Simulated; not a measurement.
# EuTaBa2O6, PBE: a self-consistent calculation at fixed positions

Program: an electronic-structure code (development build), plane waves with its own PAW datasets. The cell is a known structure type with other elements put in, at an estimated volume. It was generated, and needn't be a real material.

## Input

Lengths are in Å, energies in eV and positions fractional. Keys for the starting density, mixing and convergence are left out.

```yaml
crystal:
  lattice:
    - [0.0, 4.3791972, 4.3791972]
    - [4.3791972, 0.0, 4.3791972]
    - [4.3791972, 4.3791972, 0.0]
  atoms:
    - { symbol: Eu, position: [0.0, 0.0, 0.0], spin: 6.0 }
    - { symbol: Ta, position: [0.5, 0.5, 0.5] }
    - { symbol: Ba, position: [0.25, 0.25, 0.25] }
    - { symbol: Ba, position: [0.75, 0.75, 0.75] }
    - { symbol: O, position: [0.727210595, 0.272789405, 0.272789405] }
    - { symbol: O, position: [0.272789405, 0.727210595, 0.727210595] }
    - { symbol: O, position: [0.272789405, 0.727210595, 0.272789405] }
    - { symbol: O, position: [0.727210595, 0.272789405, 0.727210595] }
    - { symbol: O, position: [0.272789405, 0.272789405, 0.727210595] }
    - { symbol: O, position: [0.727210595, 0.727210595, 0.272789405] }
kpoints:
  mp_grid: { grid: [4, 4, 4], shift: [0.0, 0.0, 0.0] }
magnetization:
  spin_polarized: true
scf:
  occupations: { method: fermi_dirac }
hamiltonian:
  pseudopotentials: { kind: paw }
  xc: pbe
basis:
  ecutwfc: 420
```

## Result

- Free energy: -34017.0460 eV per cell, -3401.7046 eV per atom (its zero depends on the PAW datasets)
- Energy extrapolated to zero smearing: -34016.9421 eV per cell
- Valence electrons: 86
- k-points at the start of the run: 8
- Spin: collinear
- Total spin moment of the cell: about 6.0 μB

Electrons near each atom are the smooth valence density's integral over a sphere (radii in Å: Eu 1.40, Ta 1.40, Ba 1.40, O 0.95). The spheres may overlap, only waves up to 11 Å⁻¹ are summed, and the values aren't ionic charges. The spin moments are the program's own, from other spheres that don't overlap.

| Atom | Electrons | Spin moment, μB |
|---|---|---|
| Eu 1 | 14.75 | 6.04 |
| Ta 2 | 11.90 | 0.00 |
| Ba 3 | 7.31 | 0.00 |
| Ba 4 | 7.31 | 0.00 |
| O 5 | 5.68 | -0.04 |
| O 6 | 5.68 | -0.04 |
| O 7 | 5.68 | -0.04 |
| O 8 | 5.68 | -0.04 |
| O 9 | 5.68 | -0.04 |
| O 10 | 5.68 | -0.04 |

Long-wave Fourier components of the smooth valence density, as its integral over the cell times exp(-iG·r), in electrons:

| h k l | d, Å | Re | Im |
|---|---|---|---|
| 0 0 1 | 5.057 | -1.11 | 0.00 |
| 0 1 0 | 5.057 | -1.11 | 0.00 |
| 1 0 0 | 5.057 | -1.11 | 0.00 |
| 1 1 1 | 5.057 | -1.11 | 0.00 |
| 0 1 1 | 4.379 | 21.2 | 0.00 |
| 1 0 1 | 4.379 | 21.2 | 0.00 |
| 1 1 0 | 4.379 | 21.2 | 0.00 |
| 0 1 -1 | 3.097 | 15.2 | 0.00 |
| 1 0 -1 | 3.097 | 15.2 | 0.00 |
| 1 1 2 | 3.097 | 15.2 | 0.00 |
| 1 2 1 | 3.097 | 15.2 | 0.00 |
| 1 -1 0 | 3.097 | 15.2 | 0.00 |
| 2 1 1 | 3.097 | 15.2 | 0.00 |
| 0 1 2 | 2.641 | 4.13 | 0.00 |

This state isn't known to be the ground state.
